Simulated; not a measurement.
# B2Sm2Cs2SeS5, r2SCAN: a self-consistent calculation at fixed positions

Program: an electronic-structure code (development build), plane waves with its own PAW datasets. The cell is a crystal's, with a point defect. It was generated, and needn't be a real material.

## Input

Lengths are in Å, energies in eV and positions fractional. Keys for the starting density, mixing and convergence are left out.

```yaml
crystal:
  lattice:
    - [4.062376, 0.000726, 0.010177]
    - [2.029847, -7.532247, 0.004086]
    - [-0.026397, -0.001408, -10.526919]
  atoms:
    - { symbol: B, position: [0.460478, 0.091978, 0.750084] }
    - { symbol: B, position: [0.543972, 0.912824, 0.252364] }
    - { symbol: Sm, position: [0.993396, 0.000423, 0.00017] }
    - { symbol: Sm, position: [0.988273, 0.996589, 0.497177] }
    - { symbol: Cs, position: [0.746071, 0.514413, 0.745239] }
    - { symbol: Cs, position: [0.267617, 0.488384, 0.250265] }
    - { symbol: Se, position: [0.373029, 0.245759, 0.953683] }
    - { symbol: S, position: [0.619889, 0.757235, 0.455602] }
    - { symbol: S, position: [0.619646, 0.755449, 0.047214] }
    - { symbol: S, position: [0.380905, 0.243928, 0.544333] }
    - { symbol: S, position: [0.060271, 0.875419, 0.747505] }
    - { symbol: S, position: [0.950462, 0.120867, 0.249314] }
kpoints:
  mp_grid: { grid: [5, 3, 2], shift: [0.0, 0.0, 0.0] }
magnetization:
  spin_polarized: false
scf:
  occupations: { method: fermi_dirac, width: 0.0837 }
  lower_state_search: standard
hamiltonian:
  pseudopotentials: { kind: paw }
  xc: r2scan
basis:
  ecutwfc: 500
```

## Result

- Free energy: -38208.3200 eV per cell, -3184.0267 eV per atom (its zero depends on the PAW datasets)
- Energy extrapolated to zero smearing: -38208.1132 eV per cell
- Valence electrons: 102
- k-points at the start of the run: 16
- Spin: not polarised

Electrons near each atom are the smooth valence density's integral over a sphere (radii in Å: B 1.15, Sm 1.40, Cs 1.40, Se 1.40, S 1.32). The spheres may overlap, only waves up to 11 Å⁻¹ are summed, and the values aren't ionic charges.

| Atom | Electrons |
|---|---|
| B 1 | 2.04 |
| B 2 | 2.03 |
| Sm 3 | 13.71 |
| Sm 4 | 13.69 |
| Cs 5 | 6.71 |
| Cs 6 | 6.70 |
| Se 7 | 15.08 |
| S 8 | 5.28 |
| S 9 | 5.25 |
| S 10 | 5.26 |
| S 11 | 5.22 |
| S 12 | 5.24 |

Long-wave Fourier components of the smooth valence density, as its integral over the cell times exp(-iG·r), in electrons:

| h k l | d, Å | Re | Im |
|---|---|---|---|
| 0 0 1 | 10.527 | 8.98 | 2.50 |
| 0 1 0 | 7.533 | 26.6 | -9.20 |
| 0 1 1 | 6.127 | 3.19 | -9.78 |
| 0 1 -1 | 6.125 | -2.62 | -9.16 |
| 0 0 2 | 5.263 | 23.1 | 5.02 |
| 0 1 2 | 4.315 | 29.8 | -6.73 |
| 0 1 -2 | 4.314 | 19.3 | -8.17 |
| 1 0 0 | 3.923 | 7.44 | -5.35 |
| 1 1 0 | 3.922 | 7.49 | 7.32 |
| 0 2 0 | 3.766 | 7.82 | -0.17 |
| 1 0 -1 | 3.682 | -5.11 | -4.91 |
| 1 1 -1 | 3.681 | -6.19 | 7.44 |
| 1 0 1 | 3.670 | -6.25 | -8.16 |
| 1 1 1 | 3.669 | -6.08 | 2.69 |

This state isn't known to be the ground state.
